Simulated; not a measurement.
# Ga2LaPd2, r2SCAN: a self-consistent calculation at fixed positions

Program: an electronic-structure code (development build), plane waves with its own PAW datasets. The cell is a crystal's, with a point defect. It was generated, and needn't be a real material.

## Input

Lengths are in Å, energies in eV and positions fractional. Keys for the starting density, mixing and convergence are left out.

```yaml
crystal:
  lattice:
    - [5.466717, -0.12942, -0.018649]
    - [-2.84544, 4.910464, 0.007831]
    - [-0.014648, -0.001354, 4.357951]
  atoms:
    - { symbol: Ga, position: [0.502904, 0.502484, 0.498573] }
    - { symbol: Ga, position: [0.006652, 0.507633, 0.503871] }
    - { symbol: La, position: [0.997658, 0.999937, 0.999008] }
    - { symbol: Pd, position: [0.331641, 0.660512, 0.992813] }
    - { symbol: Pd, position: [0.674079, 0.335987, 0.995398] }
kpoints:
  mp_grid: { grid: [4, 4, 4], shift: [0.5, 0.0, 0.0] }
magnetization:
  spin_polarized: false
scf:
  occupations: { method: fermi_dirac }
  lower_state_search: "off"
hamiltonian:
  pseudopotentials: { kind: paw }
  xc: r2scan
basis:
  ecutwfc: 500
```

## Result

- Free energy: -27819.6817 eV per cell, -5563.9363 eV per atom (its zero depends on the PAW datasets)
- Energy extrapolated to zero smearing: -27819.6364 eV per cell
- Valence electrons: 73
- k-points at the start of the run: 32
- Spin: not polarised

Electrons near each atom are the smooth valence density's integral over a sphere (radii in Å: Ga 1.40, La 1.40, Pd 1.40). The spheres may overlap, only waves up to 11 Å⁻¹ are summed, and the values aren't ionic charges.

| Atom | Electrons |
|---|---|
| Ga 1 | 11.97 |
| Ga 2 | 11.99 |
| La 3 | 8.11 |
| Pd 4 | 17.32 |
| Pd 5 | 17.29 |

Long-wave Fourier components of the smooth valence density, as its integral over the cell times exp(-iG·r), in electrons:

| h k l | d, Å | Re | Im |
|---|---|---|---|
| 1 -1 0 | 4.856 | -8.15 | 0.44 |
| 0 1 0 | 4.842 | -30.9 | 0.54 |
| 1 0 0 | 4.665 | -7.44 | 0.10 |
| 0 0 1 | 4.358 | 14.1 | 1.29 |
| 1 -1 -1 | 3.252 | -7.68 | 1.25 |
| 0 1 -1 | 3.240 | 10.5 | -0.15 |
| 0 1 1 | 3.238 | 10.1 | -1.35 |
| 1 -1 1 | 3.234 | -8.04 | -0.24 |
| 1 0 -1 | 3.195 | -7.36 | 0.60 |
| 1 0 1 | 3.175 | -6.99 | 0.40 |
| 1 -2 0 | 2.838 | 25.7 | -0.49 |
| 2 -1 0 | 2.731 | 7.70 | -0.43 |
| 1 1 0 | 2.724 | 24.6 | 0.38 |
| 2 -2 0 | 2.428 | 9.01 | 0.68 |

This state isn't known to be the ground state.
